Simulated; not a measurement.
# BaMn2Se2, a composed functional: a self-consistent calculation at fixed positions

Program: an electronic-structure code (development build), plane waves with its own PAW datasets. The cell is a known structure type with other elements put in, then strained and with its atoms displaced. It was generated, and needn't be a real material.

## Input

Lengths are in Å, energies in eV and positions fractional. Keys for the starting density, mixing and convergence are left out.

```yaml
crystal:
  lattice:
    - [-2.904067, 2.943571, -0.011612]
    - [0.007262, 2.923891, 6.622488]
    - [2.860743, 2.899941, 0.013448]
  atoms:
    - { symbol: Ba, position: [0.000533, 0.997828, 0.002507] }
    - { symbol: Mn, position: [0.754133, 0.492425, 0.251844], spin: 4.5 }
    - { symbol: Mn, position: [0.236866, 0.497344, 0.749272], spin: 4.5 }
    - { symbol: Se, position: [0.642489, 0.712663, 0.641185] }
    - { symbol: Se, position: [0.361032, 0.293494, 0.362422] }
kpoints:
  mp_grid: { grid: [3, 2, 3], shift: [0, 0, 0] }
magnetization:
  spin_polarized: true
scf:
  occupations: { method: fermi_dirac }
hamiltonian:
  pseudopotentials: { kind: paw }
  xc:
    exchange: pbe
    correlation: pbe
    exx: { coeff: 0.286, omega: 0.188 }
basis:
  ecutwfc: 420
```

## Result

The hybrid ran on the mesh above. Its free energy and density were then corrected to a 5×3×5 mesh, by adding the change that a PBE run showed between the two meshes.

- Free energy: -24697.2312 eV per cell, -4939.4462 eV per atom (its zero depends on the PAW datasets)
- Valence electrons: 72
- k-points at the start of the run: 10
- Spin: collinear
- Total spin moment of the cell: about 8.3 μB

Electrons near each atom are the smooth valence density's integral over a sphere (radii in Å: Ba 1.40, Mn 1.40, Se 1.40). The spheres may overlap, only waves up to 11 Å⁻¹ are summed, and the values aren't ionic charges. The spin moments are the program's own, from other spheres that don't overlap.

| Atom | Electrons | Spin moment, μB |
|---|---|---|
| Ba 1 | 7.32 | -0.14 |
| Mn 2 | 14.39 | 3.90 |
| Mn 3 | 14.39 | 3.90 |
| Se 4 | 15.28 | 0.07 |
| Se 5 | 15.35 | 0.06 |

Long-wave Fourier components of the smooth valence density, as its integral over the cell times exp(-iG·r), in electrons:

| h k l | d, Å | Re | Im |
|---|---|---|---|
| 0 1 0 | 6.621 | -27.1 | -0.63 |
| 1 0 0 | 3.953 | -9.65 | 0.20 |
| 1 1 0 | 3.940 | -10.8 | 0.45 |
| 0 1 1 | 3.900 | -9.83 | 0.43 |
| 0 0 1 | 3.886 | -11.3 | 0.11 |
| 0 2 0 | 3.311 | 5.62 | 2.33 |
| 1 -1 0 | 3.026 | 21.8 | 0.12 |
| 1 2 0 | 3.009 | 24.1 | -0.89 |
| 0 2 1 | 3.003 | 24.1 | -0.95 |
| 0 1 -1 | 2.983 | 23.4 | -0.05 |
| 1 1 1 | 2.921 | 4.37 | -2.10 |
| 1 0 -1 | 2.882 | 4.29 | -0.60 |
| 1 2 1 | 2.674 | 15.6 | 2.13 |
| 1 0 1 | 2.672 | 18.2 | 0.53 |

This state isn't known to be the ground state.
